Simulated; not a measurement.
# BC2N, a composed functional: a self-consistent calculation at fixed positions

Program: an electronic-structure code (development build), plane waves with its own PAW datasets. The cell is strained, with displaced atoms. It was generated, and needn't be a real material.

## Input

Lengths are in Å, energies in eV and positions fractional. Keys for the starting density, mixing and convergence are left out.

```yaml
crystal:
  lattice:
    - [2.616757, 0.05346, 0.03197]
    - [0.052919, 2.37783, -0.015077]
    - [0.045364, -0.021612, 3.520086]
  atoms:
    - { symbol: B, position: [0.503945, 0.998868, 0.123167] }
    - { symbol: C, position: [0.999119, 0.995895, 0.860752] }
    - { symbol: C, position: [0.998598, 0.493413, 0.636357] }
    - { symbol: "N", position: [0.480571, 0.481602, 0.382901] }
kpoints:
  mp_grid: { grid: [5, 5, 4], shift: [0, 0, 0] }
magnetization:
  spin_polarized: false
scf:
  occupations: { method: fermi_dirac }
hamiltonian:
  pseudopotentials: { kind: paw }
  xc:
    exchange: hjs_pbesol
    correlation: pbesol
    exx: { coeff: 0.162, omega: 0.179 }
basis:
  ecutwfc: 420
```

## Result

The hybrid ran on the mesh above. Its free energy and density were then corrected to a 7×7×5 mesh, by adding the change that a PBEsol run showed between the two meshes.

- Free energy: -1028.2846 eV per cell, -257.0711 eV per atom (its zero depends on the PAW datasets)
- Valence electrons: 16
- k-points at the start of the run: 51
- Spin: not polarised

Electrons near each atom are the smooth valence density's integral over a sphere (radii in Å: B 1.15, C 1.06, N 1.02). The spheres may overlap, only waves up to 11 Å⁻¹ are summed, and the values aren't ionic charges.

| Atom | Electrons |
|---|---|
| B 1 | 4.57 |
| C 2 | 5.02 |
| C 3 | 4.82 |
| N 4 | 5.53 |

Long-wave Fourier components of the smooth valence density, as the integral over the cell of the density times exp(-iG·r), in electrons:

| h k l | d, Å | Re | Im |
|---|---|---|---|
| 0 0 1 | 3.519 | -1.35 | 0.41 |
| 1 0 0 | 2.614 | -0.08 | -0.30 |
| 0 1 0 | 2.376 | -1.40 | -0.32 |
| 1 0 1 | 2.125 | 1.12 | 4.55 |
| 1 0 -1 | 2.073 | 1.48 | -3.92 |
| 0 1 -1 | 1.982 | 3.75 | -0.89 |
| 0 1 1 | 1.957 | 3.34 | 1.33 |
| 1 1 0 | 1.797 | 1.41 | 0.43 |
| 0 0 2 | 1.760 | -0.23 | 1.39 |
| 1 -1 0 | 1.722 | 1.33 | 0.03 |
| 1 1 1 | 1.605 | 0.01 | -0.92 |
| 1 1 -1 | 1.596 | -0.46 | 0.54 |
| 1 -1 1 | 1.563 | -0.26 | -0.74 |
| 1 -1 -1 | 1.531 | -0.23 | 0.68 |

This state isn't known to be the ground state.
